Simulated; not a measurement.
# Ag2Na5S4, a composed functional: a self-consistent calculation at fixed positions

Program: an electronic-structure code (development build), plane waves with its own PAW datasets. The cell is a crystal's, with a point defect. It was generated, and needn't be a real material.

## Input

Lengths are in Å, energies in eV and positions fractional. Keys for the starting density, mixing and convergence are left out.

```yaml
crystal:
  lattice:
    - [-0.010968, 0.03269, 6.833223]
    - [6.323607, 0.018725, -0.010147]
    - [3.18575, 6.208975, -3.391865]
  atoms:
    - { symbol: Ag, position: [0.009419, 0.033569, 0.962424] }
    - { symbol: Ag, position: [0.493696, 0.990451, 0.022614] }
    - { symbol: Na, position: [0.22998, 0.508312, 0.96768] }
    - { symbol: Na, position: [0.760528, 0.476403, 0.008433] }
    - { symbol: S, position: [0.113136, 0.137474, 0.232553] }
    - { symbol: S, position: [0.882088, 0.889355, 0.717231] }
    - { symbol: S, position: [0.38026, 0.396724, 0.745176] }
    - { symbol: S, position: [0.658358, 0.60545, 0.256428] }
    - { symbol: Na, position: [0.477704, 0.711017, 0.515889] }
    - { symbol: Na, position: [0.020719, 0.228202, 0.555557] }
    - { symbol: Na, position: [0.972737, 0.773262, 0.476787] }
kpoints:
  mp_grid: { grid: [3, 3, 3], shift: [0.5, 0.0, 0.5] }
magnetization:
  spin_polarized: false
scf:
  occupations: { method: fermi_dirac, width: 0.1404 }
  lower_state_search: "off"
hamiltonian:
  pseudopotentials: { kind: paw }
  xc: { exchange: r2scan, correlation: pbesol }
basis:
  ecutwfc: 500
```

## Result

- Free energy: -26320.0869 eV per cell, -2392.7352 eV per atom (its zero depends on the PAW datasets)
- Energy extrapolated to zero smearing: -26319.8864 eV per cell
- Valence electrons: 107
- k-points at the start of the run: 14
- Spin: not polarised

Electrons near each atom are the smooth valence density's integral over a sphere (radii in Å: Ag 1.40, Na 1.40, S 1.32). The spheres may overlap, only waves up to 11 Å⁻¹ are summed, and the values aren't ionic charges.

| Atom | Electrons |
|---|---|
| Ag 1 | 18.22 |
| Ag 2 | 18.14 |
| Na 3 | 8.32 |
| Na 4 | 8.34 |
| S 5 | 5.39 |
| S 6 | 5.45 |
| S 7 | 5.41 |
| S 8 | 5.40 |
| Na 9 | 8.34 |
| Na 10 | 8.41 |
| Na 11 | 8.38 |

Long-wave Fourier components of the smooth valence density, as its integral over the cell times exp(-iG·r), in electrons:

| h k l | d, Å | Re | Im |
|---|---|---|---|
| 0 0 1 | 6.216 | 24.9 | 5.12 |
| 1 0 0 | 6.012 | 10.6 | -1.52 |
| 1 0 -1 | 5.964 | -10.3 | -8.03 |
| 0 1 1 | 5.650 | 19.3 | -11.5 |
| 0 1 0 | 5.623 | 16.6 | 3.85 |
| 1 -1 -1 | 4.649 | -0.97 | -11.0 |
| 1 1 0 | 4.634 | 3.26 | -12.8 |
| 1 1 1 | 3.734 | -14.8 | 6.71 |
| 1 -1 0 | 3.727 | 16.4 | 9.62 |
| 1 -1 -2 | 3.719 | -17.2 | 0.35 |
| 1 1 -1 | 3.696 | 8.09 | -7.11 |
| 1 0 1 | 3.558 | -2.21 | 4.03 |
| 1 0 -2 | 3.528 | 2.26 | -9.51 |
| 0 1 2 | 3.475 | 8.98 | 4.64 |

This state isn't known to be the ground state.
